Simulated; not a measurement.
# Al2C, RPBE: a self-consistent calculation at fixed positions

Program: an electronic-structure code (development build), plane waves with its own PAW datasets. The cell is a known structure type with other elements put in, at an estimated volume. It was generated, and needn't be a real material.

## Input

Lengths are in Å, energies in eV and positions fractional. Keys for the starting density, mixing and convergence are left out.

```yaml
crystal:
  lattice:
    - [0.0, 2.487175, 2.487175]
    - [2.487175, 0.0, 2.487175]
    - [2.487175, 2.487175, 0.0]
  atoms:
    - { symbol: Al, position: [0.25, 0.25, 0.25] }
    - { symbol: Al, position: [0.75, 0.75, 0.75] }
    - { symbol: C, position: [0.0, 0.0, 0.0] }
kpoints:
  mp_grid: { grid: [6, 6, 6], shift: [0.0, 0.0, 0.0] }
magnetization:
  spin_polarized: false
scf:
  occupations: { method: fermi_dirac }
  lower_state_search: "off"
hamiltonian:
  pseudopotentials: { kind: paw }
  xc: rpbe
basis:
  ecutwfc: 420
```

## Result

- Free energy: -1329.6134 eV per cell, -443.2045 eV per atom (its zero depends on the PAW datasets)
- Energy extrapolated to zero smearing: -1329.5972 eV per cell
- Valence electrons: 10
- k-points at the start of the run: 16
- Spin: not polarised

Electrons near each atom are the smooth valence density's integral over a sphere (radii in Å: Al 1.40, C 1.06). The spheres may overlap, only waves up to 11 Å⁻¹ are summed, and the values aren't ionic charges.

| Atom | Electrons |
|---|---|
| Al 1 | 2.96 |
| Al 2 | 2.96 |
| C 3 | 3.98 |

Long-wave Fourier components of the smooth valence density, as its integral over the cell times exp(-iG·r), in electrons:

| h k l | d, Å | Re | Im |
|---|---|---|---|
| 0 1 0 | 2.872 | 2.20 | 0.00 |
| 1 0 0 | 2.872 | 2.20 | 0.00 |
| 1 1 1 | 2.872 | 2.20 | 0.00 |
| 0 0 1 | 2.872 | 2.20 | 0.00 |
| 0 1 1 | 2.487 | 1.69 | 0.00 |
| 1 0 1 | 2.487 | 1.69 | 0.00 |
| 1 1 0 | 2.487 | 1.69 | 0.00 |
| 1 -1 0 | 1.759 | 0.49 | 0.00 |
| 0 1 -1 | 1.759 | 0.49 | 0.00 |
| 1 0 -1 | 1.759 | 0.49 | 0.00 |
| 1 1 2 | 1.759 | 0.49 | 0.00 |
| 1 2 1 | 1.759 | 0.49 | 0.00 |
| 2 1 1 | 1.759 | 0.49 | 0.00 |
| 0 2 1 | 1.500 | 0.37 | 0.00 |

This state isn't known to be the ground state.
